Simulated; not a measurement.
# I2O2Cl2, r2SCAN: a self-consistent calculation at fixed positions

Program: an electronic-structure code (development build), plane waves with its own PAW datasets. The cell is strained, with displaced atoms. It was generated, and needn't be a real material.

## Input

Lengths are in Å, energies in eV and positions fractional. Keys for the starting density, mixing and convergence are left out.

```yaml
crystal:
  lattice:
    - [4.086071, 0.027582, -0.017193]
    - [0.023904, 3.498851, 0.013206]
    - [-0.034174, 0.030288, 8.072715]
  atoms:
    - { symbol: I, position: [0.004449, 0.486606, 0.11444] }
    - { symbol: I, position: [0.488016, 0.99506, 0.876101] }
    - { symbol: O, position: [0.054221, 0.955207, 0.973031] }
    - { symbol: O, position: [0.471916, 0.475703, 0.056674] }
    - { symbol: Cl, position: [0.991662, 0.966591, 0.347105] }
    - { symbol: Cl, position: [0.481838, 0.468643, 0.656713] }
kpoints:
  mp_grid: { grid: [5, 5, 3], shift: [0.5, 0.5, 0.0] }
magnetization:
  spin_polarized: false
scf:
  occupations: { method: fermi_dirac }
  lower_state_search: "off"
hamiltonian:
  pseudopotentials: { kind: paw }
  xc: r2scan
basis:
  ecutwfc: 500
```

## Result

- Free energy: -18348.7193 eV per cell, -3058.1199 eV per atom (its zero depends on the PAW datasets)
- Energy extrapolated to zero smearing: -18348.6719 eV per cell
- Valence electrons: 60
- k-points at the start of the run: 38
- Spin: not polarised

Electrons near each atom are the smooth valence density's integral over a sphere (radii in Å: I 1.40, O 0.95, Cl 1.28). The spheres may overlap, only waves up to 11 Å⁻¹ are summed, and the values aren't ionic charges.

| Atom | Electrons |
|---|---|
| I 1 | 15.43 |
| I 2 | 15.36 |
| O 3 | 5.85 |
| O 4 | 5.78 |
| Cl 5 | 6.25 |
| Cl 6 | 6.27 |

Long-wave Fourier components of the smooth valence density, as its integral over the cell times exp(-iG·r), in electrons:

| h k l | d, Å | Re | Im |
|---|---|---|---|
| 0 0 1 | 8.072 | 26.4 | -0.28 |
| 1 0 0 | 4.086 | -0.19 | -4.13 |
| 0 0 2 | 4.036 | 6.89 | -1.31 |
| 1 0 -1 | 3.658 | -0.65 | 17.4 |
| 1 0 1 | 3.633 | 1.35 | -23.4 |
| 0 1 0 | 3.498 | -0.07 | 0.04 |
| 0 1 1 | 3.219 | -0.40 | 10.5 |
| 0 1 -1 | 3.201 | -0.38 | -10.3 |
| 1 0 -2 | 2.884 | 1.97 | 7.27 |
| 1 0 2 | 2.859 | 1.81 | -10.6 |
| 0 0 3 | 2.691 | 0.09 | -2.71 |
| 1 1 0 | 2.675 | -4.54 | 1.20 |
| 0 1 2 | 2.654 | -3.22 | 27.4 |
| 1 -1 0 | 2.640 | -4.82 | -2.35 |

This state isn't known to be the ground state.
